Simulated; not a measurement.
# N2As2Ca6, LDA with spin-orbit coupling: a self-consistent calculation at fixed positions

Program: an electronic-structure code (development build), plane waves with its own PAW datasets. The cell is a known structure type with other elements put in, at an estimated volume. It was generated, and needn't be a real material.

## Input

Lengths are in Å, energies in eV and positions fractional. Keys for the starting density, mixing and convergence are left out.

```yaml
crystal:
  lattice:
    - [0.0, 6.306213, 0.0]
    - [6.306213, 0.0, 0.0]
    - [3.153107, 3.153107, -4.744955]
  atoms:
    - { symbol: "N", position: [0.0, 0.0, 0.0] }
    - { symbol: "N", position: [0.5, 0.5, 0.0] }
    - { symbol: As, position: [0.75, 0.25, 0.5] }
    - { symbol: As, position: [0.25, 0.75, 0.5] }
    - { symbol: Ca, position: [0.685, 0.185, 0.0] }
    - { symbol: Ca, position: [0.185, 0.315, 0.0] }
    - { symbol: Ca, position: [0.315, 0.815, 0.0] }
    - { symbol: Ca, position: [0.815, 0.685, 0.0] }
    - { symbol: Ca, position: [0.25, 0.25, 0.5] }
    - { symbol: Ca, position: [0.75, 0.75, 0.5] }
kpoints:
  mp_grid: { grid: [4, 4, 4], shift: [0.0, 0.0, 0.5] }
magnetization:
  noncollinear: true
  spin_orbit: true
scf:
  occupations: { method: methfessel_paxton, width: 0.2101 }
hamiltonian:
  pseudopotentials: { kind: paw_fr }
  xc: lda
basis:
  ecutwfc: 420
```

## Result

- Free energy: -20943.0426 eV per cell, -2094.3043 eV per atom (its zero depends on the PAW datasets)
- Energy extrapolated to zero smearing: -20943.0426 eV per cell
- Valence electrons: 100
- k-points at the start of the run: 64 (the crystal's symmetry wasn't imposed)
- Spin: spinor wavefunctions, with every site's spin moment under 0.01 μB

Electrons near each atom are the smooth valence density's integral over a sphere (radii in Å: N 1.02, As 1.40, Ca 1.40). The spheres may overlap, only waves up to 11 Å⁻¹ are summed, and the values aren't ionic charges.

| Atom | Electrons |
|---|---|
| N 1 | 4.85 |
| N 2 | 4.85 |
| As 3 | 14.19 |
| As 4 | 14.19 |
| Ca 5 | 8.77 |
| Ca 6 | 8.77 |
| Ca 7 | 8.77 |
| Ca 8 | 8.77 |
| Ca 9 | 8.66 |
| Ca 10 | 8.66 |

Long-wave Fourier components of the smooth valence density, as the integral over the cell of the density times exp(-iG·r), in electrons:

| h k l | d, Å | Re | Im |
|---|---|---|---|
| 0 0 1 | 4.745 | -1.14 | 0.00 |
| 1 -1 0 | 4.459 | -5.80 | 0.00 |
| 1 1 1 | 4.459 | -5.80 | 0.00 |
| 1 1 2 | 3.249 | 13.3 | 0.00 |
| 1 -1 1 | 3.249 | 13.3 | 0.00 |
| 1 -1 -1 | 3.249 | 13.3 | 0.00 |
| 1 1 0 | 3.249 | 13.3 | 0.00 |
| 0 2 1 | 3.153 | 24.2 | 0.00 |
| 2 0 1 | 3.153 | 24.2 | 0.00 |
| 1 2 2 | 2.703 | 13.9 | 0.00 |
| 2 1 2 | 2.703 | -13.9 | 0.00 |
| 1 -2 -1 | 2.703 | -13.9 | 0.00 |
| 2 -1 1 | 2.703 | 13.9 | 0.00 |
| 1 -2 0 | 2.703 | -13.9 | 0.00 |

This state isn't known to be the ground state.
